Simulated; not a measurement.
# Li4In4Ag8, PBE: a self-consistent calculation at fixed positions

Program: an electronic-structure code (development build), plane waves with its own PAW datasets. The cell is a known structure type with other elements put in, then strained and with its atoms displaced. It was generated, and needn't be a real material.

## Input

Lengths are in Å, energies in eV and positions fractional. Keys for the starting density, mixing and convergence are left out.

```yaml
crystal:
  lattice:
    - [6.385993, 0.000144, 9.4e-05]
    - [0.000154, 6.793011, -9.3e-05]
    - [0.000117, -0.000109, 7.940338]
  atoms:
    - { symbol: Li, position: [0.574403, 0.096012, 0.379098] }
    - { symbol: Li, position: [0.583921, 0.595174, 0.111263] }
    - { symbol: Li, position: [0.070223, 0.907918, 0.604763] }
    - { symbol: Li, position: [0.065494, 0.421857, 0.889527] }
    - { symbol: In, position: [0.060027, 0.420319, 0.373772] }
    - { symbol: In, position: [0.072684, 0.918115, 0.134136] }
    - { symbol: In, position: [0.568969, 0.568405, 0.636175] }
    - { symbol: In, position: [0.552633, 0.075556, 0.870793] }
    - { symbol: Ag, position: [0.186262, 0.587174, 0.127678] }
    - { symbol: Ag, position: [0.190368, 0.083882, 0.367587] }
    - { symbol: Ag, position: [0.686984, 0.426801, 0.86987] }
    - { symbol: Ag, position: [0.687438, 0.910732, 0.624376] }
    - { symbol: Ag, position: [0.671424, 0.413944, 0.367845] }
    - { symbol: Ag, position: [0.67902, 0.919319, 0.133264] }
    - { symbol: Ag, position: [0.177512, 0.581454, 0.631959] }
    - { symbol: Ag, position: [0.172468, 0.074077, 0.880486] }
kpoints:
  mp_grid: { grid: [3, 3, 3], shift: [0.0, 0.5, 0.5] }
magnetization:
  spin_polarized: false
scf:
  occupations: { method: fermi_dirac }
  lower_state_search: "off"
hamiltonian:
  pseudopotentials: { kind: paw }
  xc: pbe
basis:
  ecutwfc: 420
```

## Result

- Free energy: -83922.1203 eV per cell, -5245.1325 eV per atom (its zero depends on the PAW datasets)
- Energy extrapolated to zero smearing: -83922.0179 eV per cell
- Valence electrons: 216
- k-points at the start of the run: 14
- Spin: not polarised

Electrons near each atom are the smooth valence density's integral over a sphere (radii in Å: Li 1.40, In 1.40, Ag 1.40). The spheres may overlap, only waves up to 11 Å⁻¹ are summed, and the values aren't ionic charges.

| Atom | Electrons |
|---|---|
| Li 1 | 3.13 |
| Li 2 | 3.09 |
| Li 3 | 3.02 |
| Li 4 | 3.03 |
| In 5 | 11.86 |
| In 6 | 12.02 |
| In 7 | 11.99 |
| In 8 | 11.81 |
| Ag 9 | 18.32 |
| Ag 10 | 18.36 |
| Ag 11 | 18.39 |
| Ag 12 | 18.26 |
| Ag 13 | 18.24 |
| Ag 14 | 18.22 |
| Ag 15 | 18.23 |
| Ag 16 | 18.29 |

Long-wave Fourier components of the smooth valence density, as the integral over the cell of the density times exp(-iG·r), in electrons:

| h k l | d, Å | Re | Im |
|---|---|---|---|
| 0 0 1 | 7.940 | 0.82 | -1.49 |
| 0 1 0 | 6.793 | -0.42 | 1.92 |
| 1 0 0 | 6.386 | -0.31 | -0.47 |
| 0 1 -1 | 5.162 | 21.1 | 4.53 |
| 0 1 1 | 5.162 | 17.7 | -1.61 |
| 1 0 1 | 4.976 | -10.0 | -21.0 |
| 1 0 -1 | 4.976 | 11.1 | 17.4 |
| 1 1 0 | 4.653 | 0.39 | -1.11 |
| 1 -1 0 | 4.653 | 0.41 | -3.33 |
| 1 1 1 | 4.014 | 5.42 | 4.29 |
| 1 1 -1 | 4.014 | 3.86 | 4.85 |
| 1 -1 1 | 4.014 | -4.01 | -7.58 |
| 1 -1 -1 | 4.014 | -3.88 | -9.18 |
| 0 0 2 | 3.970 | -7.43 | 0.15 |

This state isn't known to be the ground state.
